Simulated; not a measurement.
# Pb6Li6Br2S2, a composed functional: a self-consistent calculation at fixed positions

Program: an electronic-structure code (development build), plane waves with its own PAW datasets. The cell is a known structure type with other elements put in, at an estimated volume. It was generated, and needn't be a real material.

## Input

Lengths are in Å, energies in eV and positions fractional. Keys for the starting density, mixing and convergence are left out.

```yaml
crystal:
  lattice:
    - [7.403176, 0.0, 0.0]
    - [0.0, 3.913704, 0.0]
    - [-2.125718, 0.0, 12.468717]
  atoms:
    - { symbol: Pb, position: [0.30009, 0.75, 0.93236] }
    - { symbol: Pb, position: [0.69991, 0.25, 0.06764] }
    - { symbol: Pb, position: [0.70456, 0.75, 0.78277] }
    - { symbol: Pb, position: [0.29544, 0.25, 0.21723] }
    - { symbol: Pb, position: [0.24951, 0.25, 0.54449] }
    - { symbol: Pb, position: [0.75049, 0.75, 0.45551] }
    - { symbol: Li, position: [0.94765, 0.25, 0.86714] }
    - { symbol: Li, position: [0.05235, 0.75, 0.13286] }
    - { symbol: Li, position: [0.95781, 0.25, 0.37251] }
    - { symbol: Li, position: [0.04219, 0.75, 0.62749] }
    - { symbol: Li, position: [0.40582, 0.25, 0.7685] }
    - { symbol: Li, position: [0.59418, 0.75, 0.2315] }
    - { symbol: Br, position: [0.3478, 0.75, 0.42093] }
    - { symbol: Br, position: [0.6522, 0.25, 0.57907] }
    - { symbol: S, position: [0.628, 0.75, 0.9535] }
    - { symbol: S, position: [0.372, 0.25, 0.0465] }
kpoints:
  mp_grid: { grid: [3, 5, 2], shift: [0.0, 0.5, 0.0] }
magnetization:
  spin_polarized: false
scf:
  occupations: { method: fermi_dirac, width: 0.0672 }
  lower_state_search: "off"
hamiltonian:
  pseudopotentials: { kind: paw }
  xc: { exchange: r2scan, correlation: pbesol }
basis:
  ecutwfc: 500
```

## Result

- Free energy: -80257.0177 eV per cell, -5016.0636 eV per atom (its zero depends on the PAW datasets)
- Energy extrapolated to zero smearing: -80256.9826 eV per cell
- Valence electrons: 128
- k-points at the start of the run: 12
- Spin: not polarised

Electrons near each atom are the smooth valence density's integral over a sphere (radii in Å: Pb 1.40, Li 1.40, Br 1.40, S 1.32). The spheres may overlap, only waves up to 11 Å⁻¹ are summed, and the values aren't ionic charges.

| Atom | Electrons |
|---|---|
| Pb 1 | 12.32 |
| Pb 2 | 12.32 |
| Pb 3 | 12.25 |
| Pb 4 | 12.25 |
| Pb 5 | 12.11 |
| Pb 6 | 12.11 |
| Li 7 | 2.54 |
| Li 8 | 2.54 |
| Li 9 | 2.55 |
| Li 10 | 2.55 |
| Li 11 | 2.58 |
| Li 12 | 2.58 |
| Br 13 | 6.26 |
| Br 14 | 6.26 |
| S 15 | 5.88 |
| S 16 | 5.88 |

Long-wave Fourier components of the smooth valence density, as its integral over the cell times exp(-iG·r), in electrons:

| h k l | d, Å | Re | Im |
|---|---|---|---|
| 0 0 1 | 12.469 | 3.90 | 0.00 |
| 1 0 0 | 7.298 | -23.0 | 0.00 |
| 1 0 -1 | 6.818 | 0.98 | 0.00 |
| 0 0 2 | 6.234 | 22.5 | 0.00 |
| 1 0 1 | 5.882 | -19.7 | 0.00 |
| 1 0 -2 | 5.191 | -0.56 | 0.00 |
| 1 0 2 | 4.390 | -6.20 | 0.00 |
| 0 0 3 | 4.156 | -16.4 | 0.00 |
| 1 0 -3 | 3.905 | -33.9 | 0.00 |
| 0 1 1 | 3.734 | -14.7 | 0.00 |
| 0 1 -1 | 3.734 | 14.7 | 0.00 |
| 2 0 -1 | 3.672 | -3.65 | 0.00 |
| 2 0 0 | 3.649 | -42.1 | 0.00 |
| 1 1 0 | 3.449 | -15.8 | 0.00 |

This state isn't known to be the ground state.
